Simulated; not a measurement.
# CaSn3, r2SCAN: a self-consistent calculation at fixed positions

Program: an electronic-structure code (development build), plane waves with its own PAW datasets. The cell matches entry 5910066 of the Crystallography Open Database, at 1.047 times its volume per atom.

## Input

Lengths are in Å, energies in eV and positions fractional. Keys for the starting density, mixing and convergence are left out.

```yaml
crystal:
  lattice:
    - [4.805232, 0.0, 0.0]
    - [0.0, 4.805232, 0.0]
    - [0.0, 0.0, 4.805232]
  atoms:
    - { symbol: Ca, position: [0.0, 0.0, 0.0] }
    - { symbol: Sn, position: [0.0, 0.5, 0.5] }
    - { symbol: Sn, position: [0.5, 0.0, 0.5] }
    - { symbol: Sn, position: [0.5, 0.5, 0.0] }
kpoints:
  mp_grid: { grid: [4, 4, 4], shift: [0.5, 0.5, 0.5] }
magnetization:
  spin_polarized: false
scf:
  occupations: { method: fermi_dirac }
  lower_state_search: "off"
hamiltonian:
  pseudopotentials: { kind: paw }
  xc: r2scan
basis:
  ecutwfc: 500
```

## Result

- Free energy: -19939.0919 eV per cell, -4984.7730 eV per atom (its zero depends on the PAW datasets)
- Energy extrapolated to zero smearing: -19939.0648 eV per cell
- Valence electrons: 52
- k-points at the start of the run: 4
- Spin: not polarised

Electrons near each atom are the smooth valence density's integral over a sphere (radii in Å: Ca 1.40, Sn 1.40). The spheres may overlap, only waves up to 11 Å⁻¹ are summed, and the values aren't ionic charges.

| Atom | Electrons |
|---|---|
| Ca 1 | 8.41 |
| Sn 2 | 12.16 |
| Sn 3 | 12.16 |
| Sn 4 | 12.16 |

Long-wave Fourier components of the smooth valence density, as its integral over the cell times exp(-iG·r), in electrons:

| h k l | d, Å | Re | Im |
|---|---|---|---|
| 0 0 1 | 4.805 | -3.45 | 0.00 |
| 0 1 0 | 4.805 | -3.45 | 0.00 |
| 1 0 0 | 4.805 | -3.45 | 0.00 |
| 0 1 1 | 3.398 | -2.93 | 0.00 |
| 0 1 -1 | 3.398 | -2.93 | 0.00 |
| 1 0 1 | 3.398 | -2.93 | 0.00 |
| 1 0 -1 | 3.398 | -2.93 | 0.00 |
| 1 1 0 | 3.398 | -2.93 | 0.00 |
| 1 -1 0 | 3.398 | -2.93 | 0.00 |
| 1 1 1 | 2.774 | 27.9 | 0.00 |
| 1 1 -1 | 2.774 | 27.9 | 0.00 |
| 1 -1 1 | 2.774 | 27.9 | 0.00 |
| 1 -1 -1 | 2.774 | 27.9 | 0.00 |
| 0 0 2 | 2.403 | 24.0 | 0.00 |

This state isn't known to be the ground state.
